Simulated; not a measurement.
# Bi4Nd2, RPBE: a self-consistent calculation at fixed positions

Program: an electronic-structure code (development build), plane waves with its own PAW datasets. The cell is a known structure type with other elements put in, at an estimated volume. It was generated, and needn't be a real material.

## Input

Lengths are in Å, energies in eV and positions fractional. Keys for the starting density, mixing and convergence are left out.

```yaml
crystal:
  lattice:
    - [4.461619, 0.0, 0.0]
    - [0.0, 4.461619, 0.0]
    - [0.0, 0.0, 9.235114]
  atoms:
    - { symbol: Bi, position: [0.0, 0.0, 0.0] }
    - { symbol: Bi, position: [0.5, 0.5, 0.0] }
    - { symbol: Bi, position: [0.5, 0.0, 0.63] }
    - { symbol: Bi, position: [0.0, 0.5, 0.37] }
    - { symbol: Nd, position: [0.5, 0.0, 0.28] }
    - { symbol: Nd, position: [0.0, 0.5, 0.72] }
kpoints:
  mp_grid: { grid: [4, 4, 2], shift: [0.0, 0.0, 0.5] }
magnetization:
  spin_polarized: false
scf:
  occupations: { method: methfessel_paxton, width: 0.2547 }
  lower_state_search: "off"
hamiltonian:
  pseudopotentials: { kind: paw }
  xc: rpbe
basis:
  ecutwfc: 420
```

## Result

- Free energy: -64330.2345 eV per cell, -10721.7057 eV per atom (its zero depends on the PAW datasets)
- Energy extrapolated to zero smearing: -64330.1863 eV per cell
- Valence electrons: 88
- k-points at the start of the run: 6
- Spin: not polarised

Electrons near each atom are the smooth valence density's integral over a sphere (radii in Å: Bi 1.40, Nd 1.40). The spheres may overlap, only waves up to 11 Å⁻¹ are summed, and the values aren't ionic charges.

| Atom | Electrons |
|---|---|
| Bi 1 | 12.90 |
| Bi 2 | 12.90 |
| Bi 3 | 12.93 |
| Bi 4 | 12.93 |
| Nd 5 | 11.54 |
| Nd 6 | 11.54 |

Long-wave Fourier components of the smooth valence density, as the integral over the cell of the density times exp(-iG·r), in electrons:

| h k l | d, Å | Re | Im |
|---|---|---|---|
| 0 0 1 | 9.235 | 3.93 | 0.00 |
| 0 0 2 | 4.618 | 2.67 | 0.00 |
| 0 1 1 | 4.017 | 0.00 | -2.29 |
| 0 1 -1 | 4.017 | 0.00 | 2.29 |
| 1 0 1 | 4.017 | 0.00 | 2.29 |
| 1 0 -1 | 4.017 | 0.00 | -2.29 |
| 0 1 2 | 3.209 | 0.00 | -11.8 |
| 0 1 -2 | 3.209 | 0.00 | 11.8 |
| 1 0 2 | 3.209 | 0.00 | 11.8 |
| 1 0 -2 | 3.209 | 0.00 | -11.8 |
| 1 1 0 | 3.155 | -13.8 | 0.00 |
| 1 -1 0 | 3.155 | -13.8 | 0.00 |
| 0 0 3 | 3.078 | 35.8 | 0.00 |
| 1 1 1 | 2.985 | 28.8 | 0.00 |

This state isn't known to be the ground state. Spin polarisation was switched off, and a magnetic state may lie much lower.
